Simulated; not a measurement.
# YIn3Ir, r2SCAN: a self-consistent calculation at fixed positions

Program: an electronic-structure code (development build), plane waves with its own PAW datasets. The cell is a known structure type with other elements put in, then strained and with its atoms displaced. It was generated, and needn't be a real material.

## Input

Lengths are in Å, energies in eV and positions fractional. Keys for the starting density, mixing and convergence are left out.

```yaml
crystal:
  lattice:
    - [0.089038, 4.769725, -0.106981]
    - [4.582151, 0.089038, -0.101914]
    - [2.452683, 2.552292, -5.303188]
  atoms:
    - { symbol: "Y", position: [0.997614, 0.010846, 0.011568] }
    - { symbol: In, position: [0.777149, 0.2688, 0.449995] }
    - { symbol: In, position: [0.282331, 0.75328, 0.467609] }
    - { symbol: Ir, position: [0.641346, 0.666823, 0.680713], spin: 1.0 }
    - { symbol: In, position: [0.404299, 0.452259, 0.149734] }
kpoints:
  mp_grid: { grid: [4, 5, 4], shift: [0.5, 0.0, 0.5] }
magnetization:
  spin_polarized: true
scf:
  occupations: { method: cold, width: 0.05 }
hamiltonian:
  pseudopotentials: { kind: paw }
  xc: r2scan
basis:
  ecutwfc: 500
```

## Result

- Free energy: -32644.9749 eV per cell, -6528.9950 eV per atom (its zero depends on the PAW datasets)
- Energy extrapolated to zero smearing: -32644.9751 eV per cell
- Valence electrons: 67
- k-points at the start of the run: 40
- Spin: collinear, with every site's spin moment under 0.01 μB

Electrons near each atom are the smooth valence density's integral over a sphere (radii in Å: Y 1.40, In 1.40, Ir 1.40). The spheres may overlap, only waves up to 11 Å⁻¹ are summed, and the values aren't ionic charges.

| Atom | Electrons |
|---|---|
| Y 1 | 8.71 |
| In 2 | 11.76 |
| In 3 | 11.71 |
| Ir 4 | 16.20 |
| In 5 | 11.82 |

Long-wave Fourier components of the smooth valence density, as its integral over the cell times exp(-iG·r), in electrons:

| h k l | d, Å | Re | Im |
|---|---|---|---|
| 0 0 1 | 5.191 | -12.0 | -1.66 |
| 1 0 1 | 4.405 | -6.37 | -9.03 |
| 1 0 0 | 4.258 | -9.39 | 4.84 |
| 0 1 1 | 4.256 | -8.32 | -5.96 |
| 0 1 0 | 4.122 | -9.45 | 7.94 |
| 1 1 1 | 3.362 | 8.49 | -0.32 |
| 1 -1 0 | 3.241 | 7.79 | 6.50 |
| 1 1 2 | 2.908 | 18.4 | 5.13 |
| 1 0 2 | 2.861 | 10.6 | 5.58 |
| 0 1 2 | 2.820 | 14.8 | 4.85 |
| 1 -1 -1 | 2.750 | 17.3 | -6.54 |
| 1 -1 1 | 2.749 | 18.8 | 5.30 |
| 1 1 0 | 2.744 | 19.1 | -6.74 |
| 1 0 -1 | 2.742 | 12.7 | -4.09 |

This state isn't known to be the ground state.
